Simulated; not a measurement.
# ZrTe2, PBE with spin-orbit coupling: a self-consistent calculation at fixed positions

Program: an electronic-structure code (development build), plane waves with its own PAW datasets. The cell is a known structure type with other elements put in, then strained and with its atoms displaced. It was generated, and needn't be a real material.

## Input

Lengths are in Å, energies in eV and positions fractional. Keys for the starting density, mixing and convergence are left out.

```yaml
crystal:
  lattice:
    - [3.80738, 0.016982, 0.013312]
    - [-1.888983, 3.336748, 0.013637]
    - [0.023064, 0.0406, 6.778413]
  atoms:
    - { symbol: Zr, position: [0.98288, 0.999989, 0.989169] }
    - { symbol: Te, position: [0.339705, 0.670149, 0.25959] }
    - { symbol: Te, position: [0.656515, 0.313848, 0.752606] }
kpoints:
  mp_grid: { grid: [5, 5, 3], shift: [0.0, 0.5, 0.0] }
magnetization:
  noncollinear: true
  spin_orbit: true
scf:
  occupations: { method: gaussian, width: 0.0114 }
hamiltonian:
  pseudopotentials: { kind: paw_fr }
  xc: pbe
basis:
  ecutwfc: 420
```

## Result

- Free energy: -18152.3050 eV per cell, -6050.7683 eV per atom (its zero depends on the PAW datasets)
- Energy extrapolated to zero smearing: -18152.3050 eV per cell
- Valence electrons: 44
- k-points at the start of the run: 38
- Spin: spinor wavefunctions, with every site's spin moment under 0.01 μB

Electrons near each atom are the smooth valence density's integral over a sphere (radii in Å: Zr 1.40, Te 1.40). The spheres may overlap, only waves up to 11 Å⁻¹ are summed, and the values aren't ionic charges.

| Atom | Electrons |
|---|---|
| Zr 1 | 10.15 |
| Te 2 | 14.19 |
| Te 3 | 14.32 |

Long-wave Fourier components of the smooth valence density, as the integral over the cell of the density times exp(-iG·r), in electrons:

| h k l | d, Å | Re | Im |
|---|---|---|---|
| 0 0 1 | 6.778 | 9.51 | 0.69 |
| 0 0 2 | 3.389 | -14.0 | 2.50 |
| 0 1 0 | 3.345 | -2.32 | -0.46 |
| 1 0 0 | 3.321 | -4.59 | 0.59 |
| 1 -1 0 | 3.296 | -4.02 | 1.12 |
| 0 1 1 | 3.014 | 23.1 | 0.59 |
| 1 0 1 | 2.997 | -9.79 | 1.46 |
| 0 1 -1 | 2.985 | -10.8 | -1.88 |
| 1 0 -1 | 2.969 | 21.6 | 1.04 |
| 1 -1 -1 | 2.965 | -9.95 | 0.24 |
| 1 -1 1 | 2.964 | 21.7 | -0.23 |
| 0 1 2 | 2.395 | 10.3 | 0.47 |
| 1 0 2 | 2.386 | 12.8 | 0.48 |
| 0 1 -2 | 2.366 | 11.1 | 0.31 |

This state isn't known to be the ground state.
